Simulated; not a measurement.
# Ba2Cd2Sb2F2, r2SCAN: a self-consistent calculation at fixed positions

Program: an electronic-structure code (development build), plane waves with its own PAW datasets. The cell is a known structure type with other elements put in, at an estimated volume, with no exact symmetry. It was generated, and needn't be a real material.

## Input

Lengths are in Å, energies in eV and positions fractional. Keys for the starting density, mixing and convergence are left out.

```yaml
crystal:
  lattice:
    - [4.67738069, 0.05333716, 0.03198596]
    - [0.05333716, 4.65766768, -0.02692103]
    - [0.06803503, -0.05726183, 10.0447177]
  atoms:
    - { symbol: Ba, position: [0.269961, 0.257065, 0.374034] }
    - { symbol: Ba, position: [0.756517, 0.762631, 0.620875] }
    - { symbol: Cd, position: [0.283114, 0.760693, 0.99421] }
    - { symbol: Cd, position: [0.76134, 0.243777, 0.995199] }
    - { symbol: Sb, position: [0.191782, 0.231427, 0.826411] }
    - { symbol: Sb, position: [0.782748, 0.731195, 0.171055] }
    - { symbol: F, position: [0.233842, 0.709212, 0.514295] }
    - { symbol: F, position: [0.759873, 0.191624, 0.494303] }
kpoints:
  mp_grid: { grid: [4, 4, 2], shift: [0.0, 0.5, 0.5] }
magnetization:
  spin_polarized: false
scf:
  occupations: { method: fermi_dirac }
  lower_state_search: "off"
hamiltonian:
  pseudopotentials: { kind: paw }
  xc: r2scan
basis:
  ecutwfc: 500
```

## Result

- Free energy: -43092.6981 eV per cell, -5386.5873 eV per atom (its zero depends on the PAW datasets)
- Energy extrapolated to zero smearing: -43092.6980 eV per cell
- Valence electrons: 104
- k-points at the start of the run: 16
- Spin: not polarised

Electrons near each atom are the smooth valence density's integral over a sphere (radii in Å: Ba 1.40, Cd 1.40, Sb 1.40, F 0.96). The spheres may overlap, only waves up to 11 Å⁻¹ are summed, and the values aren't ionic charges.

| Atom | Electrons |
|---|---|
| Ba 1 | 7.32 |
| Ba 2 | 7.37 |
| Cd 3 | 18.71 |
| Cd 4 | 18.77 |
| Sb 5 | 13.24 |
| Sb 6 | 13.18 |
| F 7 | 6.75 |
| F 8 | 6.75 |

Long-wave Fourier components of the smooth valence density, as its integral over the cell times exp(-iG·r), in electrons:

| h k l | d, Å | Re | Im |
|---|---|---|---|
| 0 0 1 | 10.043 | 25.4 | 1.56 |
| 0 0 2 | 5.022 | 33.3 | 1.33 |
| 1 0 0 | 4.676 | 4.97 | 0.93 |
| 0 1 0 | 4.657 | 2.65 | 0.21 |
| 1 0 1 | 4.262 | 12.5 | 2.67 |
| 0 1 -1 | 4.244 | -10.5 | -2.87 |
| 1 0 -1 | 4.217 | -12.4 | -1.68 |
| 0 1 1 | 4.206 | 12.2 | 2.45 |
| 1 0 2 | 3.446 | 18.8 | 0.91 |
| 0 1 -2 | 3.435 | -23.8 | -1.30 |
| 1 0 -2 | 3.399 | -26.7 | 0.39 |
| 0 1 2 | 3.395 | 27.9 | 2.53 |
| 0 0 3 | 3.348 | 3.55 | 3.63 |
| 1 1 0 | 3.338 | 12.9 | -3.07 |

This state isn't known to be the ground state.
